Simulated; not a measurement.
# K4As4Pd2, r2SCAN: a self-consistent calculation at fixed positions

Program: an electronic-structure code (development build), plane waves with its own PAW datasets. The cell is a known structure type with other elements put in, then strained and with its atoms displaced. It was generated, and needn't be a real material.

## Input

Lengths are in Å, energies in eV and positions fractional. Keys for the starting density, mixing and convergence are left out.

```yaml
crystal:
  lattice:
    - [6.706046, -0.060214, 0.045504]
    - [3.416218, -7.055473, 0.004536]
    - [-0.039571, -0.015094, -5.717372]
  atoms:
    - { symbol: K, position: [0.412075, 0.1806, 0.758247] }
    - { symbol: K, position: [0.592659, 0.815154, 0.253186] }
    - { symbol: K, position: [0.793311, 0.416504, 0.753218] }
    - { symbol: K, position: [0.208225, 0.586714, 0.2589] }
    - { symbol: As, position: [0.288609, 0.790814, 0.763922] }
    - { symbol: As, position: [0.712864, 0.209371, 0.253042] }
    - { symbol: As, position: [0.073233, 0.207172, 0.256601] }
    - { symbol: As, position: [0.917481, 0.796173, 0.737923] }
    - { symbol: Pd, position: [0.9983, 0.000276, 0.010075] }
    - { symbol: Pd, position: [0.003811, 0.996785, 0.498625] }
kpoints:
  mp_grid: { grid: [3, 3, 3], shift: [0.0, 0.5, 0.0] }
magnetization:
  spin_polarized: false
scf:
  occupations: { method: fermi_dirac, width: 0.0112 }
  lower_state_search: "off"
hamiltonian:
  pseudopotentials: { kind: paw }
  xc: r2scan
basis:
  ecutwfc: 500
```

## Result

- Free energy: -39605.2176 eV per cell, -3960.5218 eV per atom (its zero depends on the PAW datasets)
- Energy extrapolated to zero smearing: -39605.2176 eV per cell
- Valence electrons: 132
- k-points at the start of the run: 14
- Spin: not polarised

Electrons near each atom are the smooth valence density's integral over a sphere (radii in Å: K 1.40, As 1.40, Pd 1.40). The spheres may overlap, only waves up to 11 Å⁻¹ are summed, and the values aren't ionic charges.

| Atom | Electrons |
|---|---|
| K 1 | 7.82 |
| K 2 | 7.82 |
| K 3 | 7.85 |
| K 4 | 7.86 |
| As 5 | 14.27 |
| As 6 | 14.35 |
| As 7 | 14.35 |
| As 8 | 14.27 |
| Pd 9 | 17.72 |
| Pd 10 | 17.77 |

Long-wave Fourier components of the smooth valence density, as the integral over the cell of the density times exp(-iG·r), in electrons:

| h k l | d, Å | Re | Im |
|---|---|---|---|
| 0 1 0 | 7.024 | 40.8 | 0.45 |
| 1 1 0 | 6.094 | 41.9 | -0.18 |
| 1 0 0 | 6.009 | 40.9 | 0.67 |
| 0 0 1 | 5.717 | -0.71 | -1.20 |
| 0 1 1 | 4.446 | -28.7 | -0.87 |
| 0 1 -1 | 4.422 | 28.8 | 0.59 |
| 1 1 -1 | 4.191 | 7.46 | 0.69 |
| 1 0 -1 | 4.173 | -8.19 | 0.76 |
| 1 1 1 | 4.148 | -5.90 | -2.76 |
| 1 0 1 | 4.112 | 4.77 | -2.24 |
| 1 2 0 | 3.872 | 13.2 | 0.28 |
| 1 -1 0 | 3.807 | 13.2 | 0.21 |
| 0 2 0 | 3.512 | -14.1 | 0.58 |
| 2 1 0 | 3.352 | 18.6 | -1.03 |

This state isn't known to be the ground state.
